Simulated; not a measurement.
# O2Bi2F2Ca2, B3LYP: a self-consistent calculation at fixed positions

Program: an electronic-structure code (development build), plane waves with its own PAW datasets. The cell is a known structure type with other elements put in, then strained and with its atoms displaced. It was generated, and needn't be a real material.

## Input

Lengths are in Å, energies in eV and positions fractional. Keys for the starting density, mixing and convergence are left out.

```yaml
crystal:
  lattice:
    - [2.665452, 2.674404, 0.004268]
    - [2.673305, -2.682257, 0.003339]
    - [-0.019288, -0.002354, -13.548331]
  atoms:
    - { symbol: O, position: [0.253986, 0.297467, 0.999907] }
    - { symbol: O, position: [0.75548, 0.742266, 0.989617] }
    - { symbol: Bi, position: [0.21387, 0.78785, 0.924178] }
    - { symbol: Bi, position: [0.749417, 0.219534, 0.104364] }
    - { symbol: F, position: [0.254434, 0.2738, 0.50233] }
    - { symbol: F, position: [0.760065, 0.74639, 0.504358] }
    - { symbol: Ca, position: [0.247412, 0.771371, 0.597708] }
    - { symbol: Ca, position: [0.725088, 0.277185, 0.389852] }
kpoints:
  mp_grid: { grid: [3, 3, 1], shift: [0, 0, 0] }
magnetization:
  spin_polarized: false
scf:
  occupations: { method: fermi_dirac }
hamiltonian:
  pseudopotentials: { kind: paw }
  xc: b3lyp
basis:
  ecutwfc: 420
```

## Result

The hybrid ran on the mesh above. Its free energy and density were then corrected to a 5×5×2 mesh, by adding the change that a BLYP run showed between the two meshes.

- Free energy: -31231.4990 eV per cell, -3903.9374 eV per atom (its zero depends on the PAW datasets)
- Valence electrons: 76
- k-points at the start of the run: 5
- Spin: not polarised

Electrons near each atom are the smooth valence density's integral over a sphere (radii in Å: O 0.95, Bi 1.40, F 0.96, Ca 1.40). The spheres may overlap, only waves up to 11 Å⁻¹ are summed, and the values aren't ionic charges.

| Atom | Electrons |
|---|---|
| O 1 | 5.77 |
| O 2 | 5.83 |
| Bi 3 | 13.06 |
| Bi 4 | 12.63 |
| F 5 | 6.77 |
| F 6 | 6.77 |
| Ca 7 | 8.45 |
| Ca 8 | 8.32 |

Long-wave Fourier components of the smooth valence density, as its integral over the cell times exp(-iG·r), in electrons:

| h k l | d, Å | Re | Im |
|---|---|---|---|
| 0 0 1 | 13.548 | 7.05 | -2.12 |
| 0 0 2 | 6.774 | 39.7 | -1.53 |
| 0 0 3 | 4.516 | 0.49 | 3.26 |
| 0 1 0 | 3.787 | 1.08 | 0.32 |
| 1 0 0 | 3.776 | 1.45 | 0.10 |
| 0 1 -1 | 3.649 | 20.6 | -0.45 |
| 0 1 1 | 3.646 | -14.9 | 1.70 |
| 1 0 -1 | 3.639 | -14.8 | -2.00 |
| 1 0 1 | 3.635 | 19.4 | 1.36 |
| 0 0 4 | 3.387 | 0.30 | 2.64 |
| 0 1 -2 | 3.308 | 3.15 | 5.40 |
| 0 1 2 | 3.303 | -5.11 | 2.11 |
| 1 0 -2 | 3.301 | -2.13 | -4.13 |
| 1 0 2 | 3.295 | 4.50 | -2.98 |

This state isn't known to be the ground state.
